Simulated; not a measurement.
# Se4Ge4, PBE: a self-consistent calculation at fixed positions

Program: an electronic-structure code (development build), plane waves with its own PAW datasets. The cell is a known structure type with other elements put in, at an estimated volume, with no exact symmetry. It was generated, and needn't be a real material.

## Input

Lengths are in Å, energies in eV and positions fractional. Keys for the starting density, mixing and convergence are left out.

```yaml
crystal:
  lattice:
    - [11.22316676, -0.06584106, -0.34607154]
    - [-0.02290444, 3.85133534, 0.03332876]
    - [-0.14194901, 0.03929734, 4.43175279]
  atoms:
    - { symbol: Se, position: [0.848945, 0.219614, 0.486128] }
    - { symbol: Se, position: [0.647029, 0.750231, 0.981618] }
    - { symbol: Se, position: [0.353937, 0.256009, 0.011639] }
    - { symbol: Se, position: [0.155683, 0.743537, 0.492406] }
    - { symbol: Ge, position: [0.126961, 0.244735, 0.12986] }
    - { symbol: Ge, position: [0.388264, 0.746961, 0.6364] }
    - { symbol: Ge, position: [0.625252, 0.245206, 0.383452] }
    - { symbol: Ge, position: [0.880818, 0.759053, 0.871522] }
kpoints:
  mp_grid: { grid: [2, 5, 4], shift: [0.0, 0.0, 0.5] }
magnetization:
  spin_polarized: false
scf:
  occupations: { method: fermi_dirac }
  lower_state_search: "off"
hamiltonian:
  pseudopotentials: { kind: paw }
  xc: pbe
total_charge: 2
basis:
  ecutwfc: 420
```

## Result

- Free energy: -39073.0957 eV per cell, -4884.1370 eV per atom (its zero depends on the PAW datasets)
- Energy extrapolated to zero smearing: -39073.0170 eV per cell
- Valence electrons: 118
- k-points at the start of the run: 20
- Spin: not polarised

Electrons near each atom are the smooth valence density's integral over a sphere (radii in Å: Se 1.40, Ge 1.40). The spheres may overlap, only waves up to 11 Å⁻¹ are summed, and the values aren't ionic charges.

| Atom | Electrons |
|---|---|
| Se 1 | 14.87 |
| Se 2 | 14.79 |
| Se 3 | 14.82 |
| Se 4 | 14.86 |
| Ge 5 | 12.53 |
| Ge 6 | 12.47 |
| Ge 7 | 12.48 |
| Ge 8 | 12.46 |

Long-wave Fourier components of the smooth valence density, as its integral over the cell times exp(-iG·r), in electrons:

| h k l | d, Å | Re | Im |
|---|---|---|---|
| 1 0 0 | 11.206 | -1.60 | 0.17 |
| 2 0 0 | 5.603 | -14.7 | 0.14 |
| 0 0 1 | 4.425 | -0.29 | -0.30 |
| 1 0 -1 | 4.207 | -5.58 | 1.12 |
| 1 0 1 | 4.030 | -9.59 | -3.33 |
| 0 1 0 | 3.851 | 2.48 | 0.20 |
| 3 0 0 | 3.735 | -2.43 | 0.22 |
| 1 -1 0 | 3.654 | 1.89 | 3.54 |
| 1 1 0 | 3.630 | 1.94 | 2.78 |
| 2 0 -1 | 3.583 | 28.5 | -1.55 |
| 2 0 1 | 3.371 | -25.4 | 3.29 |
| 2 -1 0 | 3.190 | -3.60 | -0.07 |
| 2 1 0 | 3.157 | 2.71 | 3.58 |
| 3 0 -1 | 2.947 | 23.5 | -1.78 |

This state isn't known to be the ground state.
